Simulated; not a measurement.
# AuW2O2, r2SCAN: a self-consistent calculation at fixed positions

Program: an electronic-structure code (development build), plane waves with its own PAW datasets. The cell is a known structure type with other elements put in, at an estimated volume. It was generated, and needn't be a real material.

## Input

Lengths are in Å, energies in eV and positions fractional. Keys for the starting density, mixing and convergence are left out.

```yaml
crystal:
  lattice:
    - [0.0, 3.16822, 0.0]
    - [3.982905, 0.0, 0.0]
    - [1.991453, 1.58411, -4.980761]
  atoms:
    - { symbol: Au, position: [0.0, 0.0, 0.0] }
    - { symbol: W, position: [0.265, 0.265, 0.47] }
    - { symbol: W, position: [0.735, 0.735, 0.53] }
    - { symbol: O, position: [0.643, 0.143, 0.714] }
    - { symbol: O, position: [0.357, 0.857, 0.286] }
kpoints:
  mp_grid: { grid: [6, 5, 4], shift: [0.5, 0.5, 0.5] }
magnetization:
  spin_polarized: false
scf:
  occupations: { method: fermi_dirac, width: 0.0148 }
  lower_state_search: "off"
hamiltonian:
  pseudopotentials: { kind: paw }
  xc: r2scan
basis:
  ecutwfc: 500
```

## Result

- Free energy: -35085.1784 eV per cell, -7017.0357 eV per atom (its zero depends on the PAW datasets)
- Energy extrapolated to zero smearing: -35085.1773 eV per cell
- Valence electrons: 59
- k-points at the start of the run: 60
- Spin: not polarised

Electrons near each atom are the smooth valence density's integral over a sphere (radii in Å: Au 1.40, W 1.40, O 0.95). The spheres may overlap, only waves up to 11 Å⁻¹ are summed, and the values aren't ionic charges.

| Atom | Electrons |
|---|---|
| Au 1 | 18.23 |
| W 2 | 13.26 |
| W 3 | 13.26 |
| O 4 | 5.95 |
| O 5 | 5.95 |

Long-wave Fourier components of the smooth valence density, as its integral over the cell times exp(-iG·r), in electrons:

| h k l | d, Å | Re | Im |
|---|---|---|---|
| 0 0 1 | 4.981 | -7.95 | 0.00 |
| 0 1 0 | 3.698 | 18.0 | 0.00 |
| 0 1 1 | 3.698 | 18.0 | 0.00 |
| 1 0 0 | 3.019 | 5.16 | 0.00 |
| 1 0 1 | 3.019 | 5.16 | 0.00 |
| 0 1 2 | 2.550 | 6.30 | 0.00 |
| 0 1 -1 | 2.550 | 6.30 | 0.00 |
| 0 0 2 | 2.490 | 14.0 | 0.00 |
| 1 1 1 | 2.479 | 13.4 | 0.00 |
| 1 -1 0 | 2.479 | 13.4 | 0.00 |
| 1 0 2 | 2.292 | 17.8 | 0.00 |
| 1 0 -1 | 2.292 | 17.8 | 0.00 |
| 1 1 0 | 2.220 | 0.47 | 0.00 |
| 1 1 2 | 2.220 | 0.47 | 0.00 |

This state isn't known to be the ground state.
